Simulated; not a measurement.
# Mn4Al4O12, PBE +U: a self-consistent calculation at fixed positions

Program: an electronic-structure code (development build), plane waves with its own PAW datasets. The cell is a known structure type with other elements put in, at an estimated volume. It was generated, and needn't be a real material.

## Input

Lengths are in Å, energies in eV and positions fractional. Keys for the starting density, mixing and convergence are left out.

```yaml
crystal:
  lattice:
    - [0.0, 8.99454658, 0.0]
    - [5.19300547, 0.0, 0.0]
    - [-2.59650273, 1.49908776, 4.55614776]
  atoms:
    - { symbol: Mn, position: [0.36192, 0.91424, 0.82848] }
    - { symbol: Mn, position: [0.86192, 0.41424, 0.82848] }
    - { symbol: Mn, position: [0.11192, 0.66424, 0.32848] }
    - { symbol: Mn, position: [0.61192, 0.16424, 0.32848] }
    - { symbol: Al, position: [0.0, 0.0, 0.0] }
    - { symbol: Al, position: [0.5, 0.5, 0.0] }
    - { symbol: Al, position: [0.25, 0.25, 0.5] }
    - { symbol: Al, position: [0.75, 0.75, 0.5] }
    - { symbol: O, position: [0.13965, 0.98385, 0.1902] }
    - { symbol: O, position: [0.63965, 0.48385, 0.1902] }
    - { symbol: O, position: [0.327, 0.3937, 0.1902] }
    - { symbol: O, position: [0.827, 0.8937, 0.1902] }
    - { symbol: O, position: [0.43825, 0.90775, 0.1902] }
    - { symbol: O, position: [0.93825, 0.40775, 0.1902] }
    - { symbol: O, position: [0.18825, 0.03245, 0.6902] }
    - { symbol: O, position: [0.68825, 0.53245, 0.6902] }
    - { symbol: O, position: [0.38965, 0.45635, 0.6902] }
    - { symbol: O, position: [0.88965, 0.95635, 0.6902] }
    - { symbol: O, position: [0.077, 0.5465, 0.6902] }
    - { symbol: O, position: [0.577, 0.0465, 0.6902] }
kpoints:
  mp_grid: { grid: [2, 4, 4], shift: [0.5, 0.0, 0.5] }
magnetization:
  spin_polarized: true
scf:
  occupations: { method: gaussian, width: 0.0269 }
hamiltonian:
  pseudopotentials: { kind: paw }
  xc: pbe
  hubbard:
    projectors: all-electron-ortho-atomic
    sites: [{ species: Mn, l: d, u_eff: 4.02 }]
basis:
  ecutwfc: 420
```

## Result

- Free energy: -24560.7799 eV per cell, -1228.0390 eV per atom (its zero depends on the PAW datasets)
- Energy extrapolated to zero smearing: -24560.7783 eV per cell
- Valence electrons: 144
- k-points at the start of the run: 10
- Spin: collinear
- Total spin moment of the cell: about 16.0 μB

Electrons near each atom are the smooth valence density's integral over a sphere (radii in Å: Mn 1.40, Al 1.40, O 0.95). The spheres may overlap, only waves up to 11 Å⁻¹ are summed, and the values aren't ionic charges. The spin moments are the program's own, from other spheres that don't overlap.

| Atom | Electrons | Spin moment, μB |
|---|---|---|
| Mn 1 | 14.07 | 3.92 |
| Mn 2 | 14.07 | 3.92 |
| Mn 3 | 14.07 | 3.92 |
| Mn 4 | 14.07 | 3.92 |
| Al 5 | 3.33 | 0.01 |
| Al 6 | 3.33 | 0.01 |
| Al 7 | 3.33 | 0.01 |
| Al 8 | 3.33 | 0.01 |
| O 9 | 5.70 | -0.15 |
| O 10 | 5.70 | -0.15 |
| O 11 | 5.70 | -0.15 |
| O 12 | 5.70 | -0.15 |
| O 13 | 5.70 | -0.15 |
| O 14 | 5.70 | -0.15 |
| O 15 | 5.70 | -0.15 |
| O 16 | 5.70 | -0.15 |
| O 17 | 5.70 | -0.15 |
| O 18 | 5.70 | -0.15 |
| O 19 | 5.70 | -0.15 |
| O 20 | 5.70 | -0.15 |

Long-wave Fourier components of the smooth valence density, as its integral over the cell times exp(-iG·r), in electrons:

| h k l | d, Å | Re | Im |
|---|---|---|---|
| 1 1 -1 | 3.757 | -29.8 | -19.4 |
| 1 -1 0 | 3.757 | -29.8 | -19.4 |
| 2 0 1 | 3.757 | -29.8 | 19.4 |
| 2 0 -1 | 2.721 | 22.8 | 26.5 |
| 1 1 1 | 2.721 | 22.8 | -26.5 |
| 1 -1 2 | 2.721 | 22.8 | -26.5 |
| 0 2 -1 | 2.596 | 16.1 | 0.00 |
| 3 1 0 | 2.596 | 16.1 | 0.00 |
| 3 -1 1 | 2.596 | 16.1 | 0.00 |
| 0 0 2 | 2.278 | -49.7 | -0.99 |
| 3 1 -1 | 2.256 | 29.7 | -11.9 |
| 3 -1 0 | 2.256 | -29.7 | 11.9 |
| 0 2 -2 | 2.256 | -29.7 | 11.9 |
| 0 2 0 | 2.256 | 29.7 | 11.9 |

This state isn't known to be the ground state.
